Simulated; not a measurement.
# NCH5, r2SCAN: a self-consistent calculation at fixed positions

Program: an electronic-structure code (development build), plane waves with its own PAW datasets. The system is an isolated atom, molecule or cluster in a periodic box.

## Input

Lengths are in Å, energies in eV and positions fractional. Keys for the starting density, mixing and convergence are left out.

```yaml
crystal:
  lattice:
    - [9.883661, 0.0, 0.0]
    - [0.0, 9.090646, 0.0]
    - [0.0, 0.0, 10.177124]
  atoms:
    - { symbol: "N", position: [0.525887872, 0.40962618, 0.446431763] }
    - { symbol: C, position: [0.458491243, 0.487194198, 0.554092529] }
    - { symbol: H, position: [0.623240169, 0.420309629, 0.454251025] }
    - { symbol: H, position: [0.496830641, 0.454325174, 0.365895759] }
    - { symbol: H, position: [0.531403712, 0.498351664, 0.634104241] }
    - { symbol: H, position: [0.432935744, 0.59037382, 0.522783681] }
    - { symbol: H, position: [0.376759831, 0.426310712, 0.584598651] }
kpoints:
  mp_grid: { grid: [1, 1, 1], shift: [0.0, 0.0, 0.0] }
magnetization:
  spin_polarized: false
scf:
  occupations: { method: gaussian, width: 0.0792 }
  lower_state_search: "off"
hamiltonian:
  pseudopotentials: { kind: paw }
  xc: r2scan
basis:
  ecutwfc: 500
```

## Result

- Free energy: -716.9118 eV per cell, -102.4160 eV per atom (its zero depends on the PAW datasets)
- Energy extrapolated to zero smearing: -716.9118 eV per cell
- Valence electrons: 14
- k-points at the start of the run: 1
- Spin: not polarised

Electrons near each atom are the smooth valence density's integral over a sphere (radii in Å: N 1.02, C 1.06, H 0.66). The spheres may overlap, only waves up to 11 Å⁻¹ are summed, and the values aren't ionic charges.

| Atom | Electrons |
|---|---|
| N 1 | 5.60 |
| C 2 | 4.86 |
| H 3 | 1.07 |
| H 4 | 1.09 |
| H 5 | 0.89 |
| H 6 | 0.98 |
| H 7 | 0.97 |

Long-wave Fourier components of the smooth valence density, as its integral over the cell times exp(-iG·r), in electrons:

| h k l | d, Å | Re | Im |
|---|---|---|---|
| 0 0 1 | 10.177 | -12.2 | 0.03 |
| 1 0 0 | 9.884 | -12.6 | -0.46 |
| 0 1 0 | 9.091 | -12.0 | -3.65 |
| 1 0 1 | 7.090 | 12.0 | 0.50 |
| 1 0 -1 | 7.090 | 10.0 | 0.32 |
| 0 1 1 | 6.780 | 9.47 | 2.90 |
| 0 1 -1 | 6.780 | 11.4 | 3.48 |
| 1 1 0 | 6.691 | 11.4 | 3.80 |
| 1 -1 0 | 6.691 | 10.3 | -2.79 |
| 1 1 1 | 5.591 | -9.84 | -3.50 |
| 1 1 -1 | 5.591 | -10.0 | -3.19 |
| 1 -1 1 | 5.591 | -10.7 | 2.92 |
| 1 -1 -1 | 5.591 | -7.11 | 1.94 |
| 0 0 2 | 5.089 | 7.84 | 0.14 |

This state isn't known to be the ground state.
